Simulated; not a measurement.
# VF6Rb2Tl, r2SCAN: a self-consistent calculation at fixed positions

Program: an electronic-structure code (development build), plane waves with its own PAW datasets. The cell is a known structure type with other elements put in, then strained and with its atoms displaced. It was generated, and needn't be a real material.

## Input

Lengths are in Å, energies in eV and positions fractional. Keys for the starting density, mixing and convergence are left out.

```yaml
crystal:
  lattice:
    - [0.066904, 4.596221, 4.590762]
    - [4.540155, 0.083338, 4.574329]
    - [4.60382, 4.643453, 0.019672]
  atoms:
    - { symbol: V, position: [0.997321, 0.972061, 0.996992] }
    - { symbol: F, position: [0.781483, 0.215428, 0.234316] }
    - { symbol: F, position: [0.180989, 0.82543, 0.214009] }
    - { symbol: F, position: [0.198707, 0.772623, 0.802183] }
    - { symbol: F, position: [0.781082, 0.216493, 0.782828] }
    - { symbol: F, position: [0.203717, 0.211682, 0.81688] }
    - { symbol: F, position: [0.792583, 0.798434, 0.231904] }
    - { symbol: Rb, position: [0.261258, 0.263755, 0.237337] }
    - { symbol: Rb, position: [0.732959, 0.740336, 0.766655] }
    - { symbol: Tl, position: [0.52856, 0.467345, 0.500038] }
kpoints:
  mp_grid: { grid: [4, 4, 4], shift: [0.5, 0.5, 0.0] }
magnetization:
  spin_polarized: false
scf:
  occupations: { method: fermi_dirac }
  lower_state_search: "off"
hamiltonian:
  pseudopotentials: { kind: paw }
  xc: r2scan
basis:
  ecutwfc: 500
```

## Result

- Free energy: -25799.6343 eV per cell, -2579.9634 eV per atom (its zero depends on the PAW datasets)
- Energy extrapolated to zero smearing: -25799.4516 eV per cell
- Valence electrons: 86
- k-points at the start of the run: 32
- Spin: not polarised

Electrons near each atom are the smooth valence density's integral over a sphere (radii in Å: V 1.40, F 0.96, Rb 1.40, Tl 1.40). The spheres may overlap, only waves up to 11 Å⁻¹ are summed, and the values aren't ionic charges.

| Atom | Electrons |
|---|---|
| V 1 | 13.44 |
| F 2 | 6.72 |
| F 3 | 6.75 |
| F 4 | 6.78 |
| F 5 | 6.74 |
| F 6 | 6.71 |
| F 7 | 6.79 |
| Rb 8 | 7.44 |
| Rb 9 | 7.44 |
| Tl 10 | 11.20 |

Long-wave Fourier components of the smooth valence density, as its integral over the cell times exp(-iG·r), in electrons:

| h k l | d, Å | Re | Im |
|---|---|---|---|
| 1 1 1 | 5.334 | 9.05 | 1.15 |
| 0 0 1 | 5.304 | 10.8 | -0.66 |
| 1 0 0 | 5.231 | 10.5 | 2.65 |
| 0 1 0 | 5.206 | 9.84 | -0.87 |
| 1 0 1 | 4.577 | 22.0 | -5.32 |
| 1 1 0 | 4.573 | 22.2 | 3.42 |
| 0 1 1 | 4.537 | 20.6 | 1.13 |
| 1 1 2 | 3.269 | 14.8 | -0.41 |
| 2 1 1 | 3.248 | 16.7 | 1.84 |
| 0 1 -1 | 3.222 | 16.7 | 4.72 |
| 1 2 1 | 3.222 | 15.0 | 4.93 |
| 1 0 -1 | 3.220 | 16.5 | -3.24 |
| 1 -1 0 | 3.177 | 16.5 | -5.78 |
| 2 1 2 | 2.786 | -2.39 | 0.99 |

This state isn't known to be the ground state.
